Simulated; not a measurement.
# SrTe, a composed functional: a self-consistent calculation at fixed positions

Program: an electronic-structure code (development build), plane waves with its own PAW datasets. The cell is a known structure type with other elements put in, at an estimated volume. It was generated, and needn't be a real material.

## Input

Lengths are in Å, energies in eV and positions fractional. Keys for the starting density, mixing and convergence are left out.

```yaml
crystal:
  lattice:
    - [0.0, 3.100703, 3.100703]
    - [3.100703, 0.0, 3.100703]
    - [3.100703, 3.100703, 0.0]
  atoms:
    - { symbol: Sr, position: [0.0, 0.0, 0.0] }
    - { symbol: Te, position: [0.5, 0.5, 0.5] }
kpoints:
  mp_grid: { grid: [5, 5, 5], shift: [0.0, 0.0, 0.0] }
magnetization:
  spin_polarized: false
scf:
  occupations: { method: gaussian, width: 0.0208 }
  lower_state_search: "off"
hamiltonian:
  pseudopotentials: { kind: paw }
  xc: { exchange: r2scan, correlation: pbesol }
basis:
  ecutwfc: 500
```

## Result

- Free energy: -10570.0069 eV per cell, -5285.0034 eV per atom (its zero depends on the PAW datasets)
- Energy extrapolated to zero smearing: -10570.0069 eV per cell
- Valence electrons: 26
- k-points at the start of the run: 10
- Spin: not polarised

Electrons near each atom are the smooth valence density's integral over a sphere (radii in Å: Sr 1.40, Te 1.40). The spheres may overlap, only waves up to 11 Å⁻¹ are summed, and the values aren't ionic charges.

| Atom | Electrons |
|---|---|
| Sr 1 | 8.13 |
| Te 2 | 14.41 |

Long-wave Fourier components of the smooth valence density, as its integral over the cell times exp(-iG·r), in electrons:

| h k l | d, Å | Re | Im |
|---|---|---|---|
| 0 1 0 | 3.580 | -5.34 | 0.00 |
| 1 0 0 | 3.580 | -5.34 | 0.00 |
| 0 0 1 | 3.580 | -5.34 | 0.00 |
| 1 1 1 | 3.580 | -5.34 | 0.00 |
| 0 1 1 | 3.101 | 14.6 | 0.00 |
| 1 0 1 | 3.101 | 14.6 | 0.00 |
| 1 1 0 | 3.101 | 14.6 | 0.00 |
| 1 -1 0 | 2.192 | 9.53 | 0.00 |
| 0 1 -1 | 2.192 | 9.53 | 0.00 |
| 1 0 -1 | 2.192 | 9.53 | 0.00 |
| 1 2 1 | 2.192 | 9.53 | 0.00 |
| 2 1 1 | 2.192 | 9.53 | 0.00 |
| 1 1 2 | 2.192 | 9.53 | 0.00 |
| 0 1 2 | 1.870 | -3.40 | 0.00 |

This state isn't known to be the ground state.
